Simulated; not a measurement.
# In4Au2Ca, r2SCAN: a self-consistent calculation at fixed positions

Program: an electronic-structure code (development build), plane waves with its own PAW datasets. The cell is a crystal's, with a point defect. It was generated, and needn't be a real material.

## Input

Lengths are in Å, energies in eV and positions fractional. Keys for the starting density, mixing and convergence are left out.

```yaml
crystal:
  lattice:
    - [4.545998, 0.00061, 0.001052]
    - [2.272281, -5.355116, 0.000546]
    - [-0.001751, 2.8e-05, -7.569279]
  atoms:
    - { symbol: In, position: [0.357332, 0.248446, 0.941687] }
    - { symbol: In, position: [0.691256, 0.701764, 0.450993] }
    - { symbol: In, position: [0.596705, 0.716165, 0.059731] }
    - { symbol: In, position: [0.360583, 0.250865, 0.538816] }
    - { symbol: Au, position: [0.814312, 0.437395, 0.770373] }
    - { symbol: Au, position: [0.201875, 0.585059, 0.245959] }
    - { symbol: Ca, position: [0.93492, 0.159643, 0.231554] }
kpoints:
  mp_grid: { grid: [4, 4, 3], shift: [0.0, 0.5, 0.5] }
magnetization:
  spin_polarized: false
scf:
  occupations: { method: fermi_dirac, width: 0.0227 }
  lower_state_search: "off"
hamiltonian:
  pseudopotentials: { kind: paw }
  xc: r2scan
basis:
  ecutwfc: 500
```

## Result

- Free energy: -50598.1259 eV per cell, -7228.3037 eV per atom (its zero depends on the PAW datasets)
- Energy extrapolated to zero smearing: -50598.1239 eV per cell
- Valence electrons: 100
- k-points at the start of the run: 24
- Spin: not polarised

Electrons near each atom are the smooth valence density's integral over a sphere (radii in Å: In 1.40, Au 1.40, Ca 1.40). The spheres may overlap, only waves up to 11 Å⁻¹ are summed, and the values aren't ionic charges.

| Atom | Electrons |
|---|---|
| In 1 | 11.51 |
| In 2 | 11.49 |
| In 3 | 11.56 |
| In 4 | 11.43 |
| Au 5 | 17.91 |
| Au 6 | 18.03 |
| Ca 7 | 8.43 |

Long-wave Fourier components of the smooth valence density, as its integral over the cell times exp(-iG·r), in electrons:

| h k l | d, Å | Re | Im |
|---|---|---|---|
| 0 0 1 | 7.569 | 3.01 | -9.65 |
| 0 1 0 | 5.355 | -30.0 | -5.28 |
| 0 1 -1 | 4.372 | -20.1 | 2.07 |
| 0 1 1 | 4.372 | 18.8 | -3.87 |
| 1 0 0 | 4.185 | -6.78 | 1.78 |
| 1 1 0 | 4.184 | -17.0 | -6.99 |
| 0 0 2 | 3.785 | -5.31 | 2.15 |
| 1 0 -1 | 3.663 | 12.6 | 2.83 |
| 1 1 -1 | 3.663 | -11.1 | 4.69 |
| 1 0 1 | 3.662 | -16.3 | -5.70 |
| 1 1 1 | 3.661 | 19.4 | -13.9 |
| 0 1 -2 | 3.091 | 12.2 | 5.13 |
| 0 1 2 | 3.091 | 17.9 | -1.22 |
| 1 -1 0 | 2.808 | 7.96 | 1.06 |

This state isn't known to be the ground state.
